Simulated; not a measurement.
# Co2Ag2S4, r2SCAN: a self-consistent calculation at fixed positions

Program: an electronic-structure code (development build), plane waves with its own PAW datasets. The cell is a known structure type with other elements put in, at an estimated volume. It was generated, and needn't be a real material.

## Input

Lengths are in Å, energies in eV and positions fractional. Keys for the starting density, mixing and convergence are left out.

```yaml
crystal:
  lattice:
    - [0.0, 5.57620898, 0.0]
    - [5.57620898, 0.0, 0.0]
    - [2.78810399, 2.78810399, -5.31334103]
  atoms:
    - { symbol: Co, position: [0.5, 0.5, 0.0] }
    - { symbol: Co, position: [0.25, 0.75, 0.5] }
    - { symbol: Ag, position: [0.0, 0.0, 0.0] }
    - { symbol: Ag, position: [0.75, 0.25, 0.5] }
    - { symbol: S, position: [0.375, 0.3889, 0.75] }
    - { symbol: S, position: [0.6111, 0.125, 0.25] }
    - { symbol: S, position: [0.875, 0.8611, 0.75] }
    - { symbol: S, position: [0.1389, 0.625, 0.25] }
kpoints:
  mp_grid: { grid: [4, 4, 4], shift: [0.0, 0.0, 0.5] }
magnetization:
  spin_polarized: false
scf:
  occupations: { method: cold, width: 0.0223 }
  lower_state_search: "off"
hamiltonian:
  pseudopotentials: { kind: paw }
  xc: r2scan
basis:
  ecutwfc: 500
```

## Result

- Free energy: -29093.7240 eV per cell, -3636.7155 eV per atom (its zero depends on the PAW datasets)
- Energy extrapolated to zero smearing: -29093.7240 eV per cell
- Valence electrons: 96
- k-points at the start of the run: 11
- Spin: not polarised

Electrons near each atom are the smooth valence density's integral over a sphere (radii in Å: Co 1.39, Ag 1.40, S 1.32). The spheres may overlap, only waves up to 11 Å⁻¹ are summed, and the values aren't ionic charges.

| Atom | Electrons |
|---|---|
| Co 1 | 16.46 |
| Co 2 | 16.46 |
| Ag 3 | 18.21 |
| Ag 4 | 18.21 |
| S 5 | 5.37 |
| S 6 | 5.37 |
| S 7 | 5.37 |
| S 8 | 5.37 |

Long-wave Fourier components of the smooth valence density, as its integral over the cell times exp(-iG·r), in electrons:

| h k l | d, Å | Re | Im |
|---|---|---|---|
| 0 1 0 | 4.938 | 0.58 | -0.58 |
| 0 1 1 | 4.938 | 0.58 | 0.58 |
| 1 0 0 | 4.938 | 0.58 | 0.58 |
| 1 0 1 | 4.938 | 0.58 | -0.58 |
| 1 1 2 | 3.166 | 51.8 | -11.2 |
| 1 1 0 | 3.166 | 51.8 | 11.2 |
| 1 -1 1 | 3.166 | 51.8 | 11.2 |
| 1 -1 -1 | 3.166 | 51.8 | -11.2 |
| 0 1 2 | 2.990 | 0.43 | -0.43 |
| 0 1 -1 | 2.990 | 0.43 | 0.43 |
| 1 0 2 | 2.990 | 0.43 | 0.43 |
| 1 0 -1 | 2.990 | 0.43 | -0.43 |
| 0 2 1 | 2.788 | 39.1 | 0.00 |
| 2 0 1 | 2.788 | 39.1 | 0.00 |

This state isn't known to be the ground state.
